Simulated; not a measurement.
# Cs4Cr2O10, r2SCAN: a self-consistent calculation at fixed positions

Program: an electronic-structure code (development build), plane waves with its own PAW datasets. The cell is a known structure type with other elements put in, at an estimated volume. It was generated, and needn't be a real material.

## Input

Lengths are in Å, energies in eV and positions fractional. Keys for the starting density, mixing and convergence are left out.

```yaml
crystal:
  lattice:
    - [0.0, 6.15269427, 0.0]
    - [7.58528432, -3.07634713, 0.0]
    - [3.29279932, 0.0, -7.00105112]
  atoms:
    - { symbol: Cs, position: [0.02039, 0.04078, 0.73307] }
    - { symbol: Cs, position: [0.97961, 0.95922, 0.26693] }
    - { symbol: Cs, position: [0.35691, 0.71382, 0.11279] }
    - { symbol: Cs, position: [0.64309, 0.28618, 0.88721] }
    - { symbol: Cr, position: [0.32999, 0.65998, 0.6595] }
    - { symbol: Cr, position: [0.67001, 0.34002, 0.3405] }
    - { symbol: O, position: [0.4074, 0.8148, 0.4072] }
    - { symbol: O, position: [0.5926, 0.1852, 0.5928] }
    - { symbol: O, position: [0.2043, 0.4086, 0.7042] }
    - { symbol: O, position: [0.7957, 0.5914, 0.2958] }
    - { symbol: O, position: [0.5842, 0.7034, 0.7728] }
    - { symbol: O, position: [0.8808, 0.2966, 0.2272] }
    - { symbol: O, position: [0.4158, 0.2966, 0.2272] }
    - { symbol: O, position: [0.1192, 0.7034, 0.7728] }
    - { symbol: O, position: [0.2474, 0.0, 0.0] }
    - { symbol: O, position: [0.7526, 0.0, 0.0] }
kpoints:
  mp_grid: { grid: [3, 3, 3], shift: [0.0, 0.0, 0.5] }
magnetization:
  spin_polarized: false
scf:
  occupations: { method: fermi_dirac }
  lower_state_search: "off"
hamiltonian:
  pseudopotentials: { kind: paw }
  xc: r2scan
basis:
  ecutwfc: 500
```

## Result

- Free energy: -35185.4401 eV per cell, -2199.0900 eV per atom (its zero depends on the PAW datasets)
- Energy extrapolated to zero smearing: -35185.0922 eV per cell
- Valence electrons: 124
- k-points at the start of the run: 10
- Spin: not polarised

Electrons near each atom are the smooth valence density's integral over a sphere (radii in Å: Cs 1.40, Cr 1.40, O 0.95). The spheres may overlap, only waves up to 11 Å⁻¹ are summed, and the values aren't ionic charges.

| Atom | Electrons |
|---|---|
| Cs 1 | 6.72 |
| Cs 2 | 6.72 |
| Cs 3 | 6.72 |
| Cs 4 | 6.72 |
| Cr 5 | 14.89 |
| Cr 6 | 14.89 |
| O 7 | 5.52 |
| O 8 | 5.52 |
| O 9 | 5.53 |
| O 10 | 5.53 |
| O 11 | 5.51 |
| O 12 | 5.51 |
| O 13 | 5.51 |
| O 14 | 5.51 |
| O 15 | 5.43 |
| O 16 | 5.43 |

Long-wave Fourier components of the smooth valence density, as its integral over the cell times exp(-iG·r), in electrons:

| h k l | d, Å | Re | Im |
|---|---|---|---|
| 0 0 1 | 7.001 | -2.32 | 0.00 |
| 0 1 0 | 6.864 | -3.26 | 0.00 |
| 0 1 1 | 6.467 | -2.65 | 0.00 |
| 1 -1 0 | 5.615 | -14.3 | 0.00 |
| 1 0 0 | 5.615 | -14.3 | 0.00 |
| 1 0 1 | 4.808 | 27.2 | 0.00 |
| 1 -1 -1 | 4.808 | 27.2 | 0.00 |
| 0 1 -1 | 4.105 | 27.6 | 0.00 |
| 1 -1 1 | 4.050 | -13.9 | 0.00 |
| 1 0 -1 | 4.050 | -13.9 | 0.00 |
| 0 1 2 | 3.852 | 27.4 | 0.00 |
| 1 1 1 | 3.835 | -16.1 | 0.00 |
| 1 -2 -1 | 3.835 | -16.1 | 0.00 |
| 0 2 1 | 3.783 | 33.8 | 0.00 |

This state isn't known to be the ground state.
